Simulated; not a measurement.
# Mo2Se2Bi, PBEsol with spin-orbit coupling: a self-consistent calculation at fixed positions

Program: an electronic-structure code (development build), plane waves with its own PAW datasets. The cell is a known structure type with other elements put in, then strained and with its atoms displaced. It was generated, and needn't be a real material.

## Input

Lengths are in Å, energies in eV and positions fractional. Keys for the starting density, mixing and convergence are left out.

```yaml
crystal:
  lattice:
    - [0.010572, 3.893154, -0.007903]
    - [3.901933, 0.010572, 0.006859]
    - [1.944356, 1.96557, -6.807264]
  atoms:
    - { symbol: Mo, position: [0.770429, 0.238204, 0.505169], spin: 2, spin_axis: [0.26464, 0.26752, -0.9265] }
    - { symbol: Mo, position: [0.288042, 0.70962, 0.494951], spin: 2, spin_axis: [0.26464, 0.26752, -0.9265] }
    - { symbol: Se, position: [0.369487, 0.360806, 0.30252] }
    - { symbol: Se, position: [0.591982, 0.693483, 0.721062] }
    - { symbol: Bi, position: [0.041858, 0.981035, 0.979983] }
kpoints:
  mp_grid: { grid: [5, 5, 3], shift: [0.0, 0.0, 0.0] }
magnetization:
  noncollinear: true
  spin_orbit: true
scf:
  occupations: { method: fermi_dirac }
hamiltonian:
  pseudopotentials: { kind: paw_fr }
  xc: pbesol
basis:
  ecutwfc: 420
```

## Result

- Free energy: -32926.3083 eV per cell, -6585.2617 eV per atom (its zero depends on the PAW datasets)
- Energy extrapolated to zero smearing: -32926.2324 eV per cell
- Valence electrons: 75
- k-points at the start of the run: 75
- Spin: spinor wavefunctions, with every site's spin moment under 0.01 μB

Electrons near each atom are the smooth valence density's integral over a sphere (radii in Å: Mo 1.40, Se 1.40, Bi 1.40). The spheres may overlap, only waves up to 11 Å⁻¹ are summed, and the values aren't ionic charges.

| Atom | Electrons |
|---|---|
| Mo 1 | 13.22 |
| Mo 2 | 13.33 |
| Se 3 | 15.79 |
| Se 4 | 15.61 |
| Bi 5 | 12.76 |

Long-wave Fourier components of the smooth valence density, as its integral over the cell times exp(-iG·r), in electrons:

| h k l | d, Å | Re | Im |
|---|---|---|---|
| 0 0 1 | 6.807 | -19.1 | 2.18 |
| 0 1 0 | 3.754 | -4.24 | 2.94 |
| 0 1 1 | 3.747 | -5.26 | 6.92 |
| 1 0 1 | 3.747 | -0.48 | -1.89 |
| 1 0 0 | 3.739 | -10.4 | -4.57 |
| 0 0 2 | 3.403 | 6.01 | 5.22 |
| 0 1 -1 | 2.964 | 29.3 | -1.94 |
| 1 0 2 | 2.961 | 29.0 | -0.67 |
| 0 1 2 | 2.953 | 22.5 | -3.40 |
| 1 0 -1 | 2.949 | 25.7 | 0.23 |
| 1 1 1 | 2.763 | 13.4 | -2.41 |
| 1 -1 0 | 2.748 | 12.0 | 7.71 |
| 1 1 2 | 2.561 | 12.9 | 1.73 |
| 1 1 0 | 2.560 | 16.0 | -0.99 |

This state isn't known to be the ground state.
